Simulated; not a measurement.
# Eu2O4Ti, PBE with on-site exact exchange: a self-consistent calculation at fixed positions

Program: an electronic-structure code (development build), plane waves with its own PAW datasets. The cell is a known structure type with other elements put in, at an estimated volume. It was generated, and needn't be a real material.

## Input

Lengths are in Å, energies in eV and positions fractional. Keys for the starting density, mixing and convergence are left out.

```yaml
crystal:
  lattice:
    - [0.0, 3.88630763, 0.0]
    - [3.88630763, 0.0, 0.0]
    - [1.94315331, 1.94315331, -6.20260751]
  atoms:
    - { symbol: Eu, position: [0.356, 0.356, 0.288], spin: 7.0 }
    - { symbol: Eu, position: [0.644, 0.644, 0.712], spin: 7.0 }
    - { symbol: O, position: [0.5, 0.0, 0.0], spin: 0.0 }
    - { symbol: O, position: [0.0, 0.5, 0.0], spin: 0.0 }
    - { symbol: Ti, position: [0.0, 0.0, 0.0], spin: 1.0 }
    - { symbol: O, position: [0.166, 0.166, 0.668], spin: 0.0 }
    - { symbol: O, position: [0.834, 0.834, 0.332], spin: 0.0 }
kpoints:
  mp_grid: { grid: [5, 5, 3], shift: [0.0, 0.0, 0.5] }
magnetization:
  spin_polarized: true
scf:
  occupations: { method: fermi_dirac }
hamiltonian:
  pseudopotentials: { kind: paw }
  xc: pbe
  hubbard:
    projectors: all-electron-ortho-atomic
    sites:
      - { species: Eu, l: f, exx: { coeff: 0.14 } }
      - { species: Ti, l: d, exx: { coeff: 0.14 } }
basis:
  ecutwfc: 420
```

## Result

- Free energy: -22297.7377 eV per cell, -3185.3911 eV per atom (its zero depends on the PAW datasets)
- Energy extrapolated to zero smearing: -22297.6908 eV per cell
- Valence electrons: 70
- k-points at the start of the run: 24
- Spin: collinear
- Total spin moment of the cell: about 13.9 μB

Electrons near each atom are the smooth valence density's integral over a sphere (radii in Å: Eu 1.40, O 0.95, Ti 1.40). The spheres may overlap, only waves up to 11 Å⁻¹ are summed, and the values aren't ionic charges. The spin moments are the program's own, from other spheres that don't overlap.

| Atom | Electrons | Spin moment, μB |
|---|---|---|
| Eu 1 | 14.84 | 6.48 |
| Eu 2 | 14.84 | 6.48 |
| O 3 | 5.79 | -0.02 |
| O 4 | 5.79 | -0.02 |
| Ti 5 | 11.95 | 0.22 |
| O 6 | 5.65 | -0.04 |
| O 7 | 5.65 | -0.04 |

Long-wave Fourier components of the smooth valence density, as its integral over the cell times exp(-iG·r), in electrons:

| h k l | d, Å | Re | Im |
|---|---|---|---|
| 0 0 1 | 6.203 | 9.22 | 0.00 |
| 0 1 0 | 3.709 | -0.76 | 0.00 |
| 0 1 1 | 3.709 | -0.76 | 0.00 |
| 1 0 0 | 3.709 | -0.76 | 0.00 |
| 1 0 1 | 3.709 | -0.76 | 0.00 |
| 0 0 2 | 3.101 | -5.99 | 0.00 |
| 0 1 2 | 2.832 | 15.0 | 0.00 |
| 0 1 -1 | 2.832 | 15.0 | 0.00 |
| 1 0 2 | 2.832 | 15.0 | 0.00 |
| 1 0 -1 | 2.832 | 15.0 | 0.00 |
| 1 1 1 | 2.748 | 24.7 | 0.00 |
| 1 -1 0 | 2.748 | 24.7 | 0.00 |
| 1 1 0 | 2.513 | -9.57 | 0.00 |
| 1 1 2 | 2.513 | -9.57 | 0.00 |

This state isn't known to be the ground state.
